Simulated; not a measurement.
# Mn2Sb2S4Br2, r2SCAN: a self-consistent calculation at fixed positions

Program: an electronic-structure code (development build), plane waves with its own PAW datasets. The cell is disordered. It was generated, and needn't be a real material.

## Input

Lengths are in Å, energies in eV and positions fractional. Keys for the starting density, mixing and convergence are left out.

```yaml
crystal:
  lattice:
    - [7.236123, -0.098482, -0.806993]
    - [0.783447, 5.923629, -0.631564]
    - [0.282587, -0.011064, 5.917592]
  atoms:
    - { symbol: Mn, position: [0.467446, 0.413418, 0.954075] }
    - { symbol: Sb, position: [0.691157, 0.765284, 0.253496] }
    - { symbol: Sb, position: [0.124906, 0.792197, 0.173344] }
    - { symbol: S, position: [0.197841, 0.610184, 0.618583] }
    - { symbol: S, position: [0.80491, 0.202856, 0.18299] }
    - { symbol: Br, position: [0.414858, 0.915397, 0.866925] }
    - { symbol: Br, position: [0.173338, 0.289782, 0.2433] }
    - { symbol: S, position: [0.534654, 0.417307, 0.469883] }
    - { symbol: S, position: [0.076234, 0.070543, 0.616766] }
    - { symbol: Mn, position: [0.822418, 0.767331, 0.762157] }
kpoints:
  mp_grid: { grid: [3, 3, 3], shift: [0.0, 0.5, 0.5] }
magnetization:
  spin_polarized: false
scf:
  occupations: { method: fermi_dirac, width: 0.0268 }
  lower_state_search: "off"
hamiltonian:
  pseudopotentials: { kind: paw }
  xc: r2scan
basis:
  ecutwfc: 500
```

## Result

- Free energy: -30002.6035 eV per cell, -3000.2604 eV per atom (its zero depends on the PAW datasets)
- Energy extrapolated to zero smearing: -30002.5896 eV per cell
- Valence electrons: 98
- k-points at the start of the run: 14
- Spin: not polarised

Electrons near each atom are the smooth valence density's integral over a sphere (radii in Å: Mn 1.40, Sb 1.40, S 1.32, Br 1.40). The spheres may overlap, only waves up to 11 Å⁻¹ are summed, and the values aren't ionic charges.

| Atom | Electrons |
|---|---|
| Mn 1 | 13.69 |
| Sb 2 | 12.83 |
| Sb 3 | 12.75 |
| S 4 | 5.02 |
| S 5 | 4.99 |
| Br 6 | 6.02 |
| Br 7 | 6.02 |
| S 8 | 4.98 |
| S 9 | 4.97 |
| Mn 10 | 13.71 |

Long-wave Fourier components of the smooth valence density, as its integral over the cell times exp(-iG·r), in electrons:

| h k l | d, Å | Re | Im |
|---|---|---|---|
| 1 0 0 | 7.212 | -2.23 | 3.08 |
| 0 1 0 | 5.933 | -4.13 | 22.5 |
| 0 0 1 | 5.887 | 13.4 | -6.95 |
| 1 1 0 | 4.885 | 2.88 | 14.3 |
| 1 0 -1 | 4.679 | -7.71 | 1.07 |
| 1 0 1 | 4.450 | -10.7 | -5.50 |
| 0 1 -1 | 4.389 | -2.41 | 2.09 |
| 1 -1 0 | 4.329 | 26.6 | -8.18 |
| 0 1 1 | 3.996 | -2.83 | -0.81 |
| 1 1 -1 | 3.984 | 11.2 | 11.2 |
| 2 0 0 | 3.606 | -4.54 | -7.02 |
| 1 1 1 | 3.568 | 0.68 | 2.28 |
| 1 -1 1 | 3.552 | 6.77 | -0.25 |
| 1 -1 -1 | 3.427 | -1.80 | -11.8 |

This state isn't known to be the ground state.
